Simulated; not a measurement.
# F6SiBa, a composed functional: a self-consistent calculation at fixed positions

Program: an electronic-structure code (development build), plane waves with its own PAW datasets. The cell is strained, with displaced atoms. It was generated, and needn't be a real material.

## Input

Lengths are in Å, energies in eV and positions fractional. Keys for the starting density, mixing and convergence are left out.

```yaml
crystal:
  lattice:
    - [3.613437, 2.103323, 2.373263]
    - [-3.600971, 2.111911, 2.346478]
    - [0.013671, -4.190888, 2.338273]
  atoms:
    - { symbol: F, position: [0.248835, 0.917603, 0.239182] }
    - { symbol: F, position: [0.250193, 0.267096, 0.917734] }
    - { symbol: F, position: [0.940548, 0.247064, 0.253681] }
    - { symbol: F, position: [0.715312, 0.063036, 0.756437] }
    - { symbol: F, position: [0.079383, 0.756885, 0.734106] }
    - { symbol: F, position: [0.733113, 0.727109, 0.090882] }
    - { symbol: Si, position: [0.987498, 0.999083, 0.007633] }
    - { symbol: Ba, position: [0.502487, 0.5177, 0.474062] }
kpoints:
  mp_grid: { grid: [2, 2, 2], shift: [0, 0, 0] }
magnetization:
  spin_polarized: false
scf:
  occupations: { method: fermi_dirac }
hamiltonian:
  pseudopotentials: { kind: paw }
  xc:
    exchange: pbe
    correlation: pbe
    exx: { coeff: 0.404, omega: 0.162 }
basis:
  ecutwfc: 420
```

## Result

The hybrid ran on the mesh above. Its free energy and density were then corrected to a 4×4×4 mesh, by adding the change that a PBE run showed between the two meshes.

- Free energy: -11454.4530 eV per cell, -1431.8066 eV per atom (its zero depends on the PAW datasets)
- Valence electrons: 56
- k-points at the start of the run: 8
- Spin: not polarised

Electrons near each atom are the smooth valence density's integral over a sphere (radii in Å: F 0.96, Si 1.40, Ba 1.40). The spheres may overlap, only waves up to 11 Å⁻¹ are summed, and the values aren't ionic charges.

| Atom | Electrons |
|---|---|
| F 1 | 6.86 |
| F 2 | 6.81 |
| F 3 | 6.89 |
| F 4 | 6.83 |
| F 5 | 6.82 |
| F 6 | 6.82 |
| Si 7 | 7.12 |
| Ba 8 | 7.29 |

Long-wave Fourier components of the smooth valence density, as the integral over the cell of the density times exp(-iG·r), in electrons:

| h k l | d, Å | Re | Im |
|---|---|---|---|
| 1 0 0 | 4.704 | 5.53 | -0.73 |
| 0 0 1 | 4.683 | 6.97 | -1.33 |
| 0 1 0 | 4.679 | 6.28 | 1.34 |
| 0 1 -1 | 3.633 | 5.46 | -2.37 |
| 1 0 -1 | 3.625 | 5.11 | 0.51 |
| 1 -1 0 | 3.607 | 6.69 | 0.82 |
| 1 1 0 | 3.088 | 2.25 | -0.88 |
| 1 0 1 | 3.079 | 2.67 | -0.85 |
| 0 1 1 | 3.061 | 3.21 | 0.19 |
| 1 1 -1 | 2.883 | 8.99 | 0.82 |
| 1 -1 1 | 2.867 | 7.11 | -1.47 |
| 1 -1 -1 | 2.849 | 6.24 | 2.10 |
| 1 1 1 | 2.353 | -27.6 | -1.78 |
| 2 0 0 | 2.352 | -10.1 | -3.80 |

This state isn't known to be the ground state.
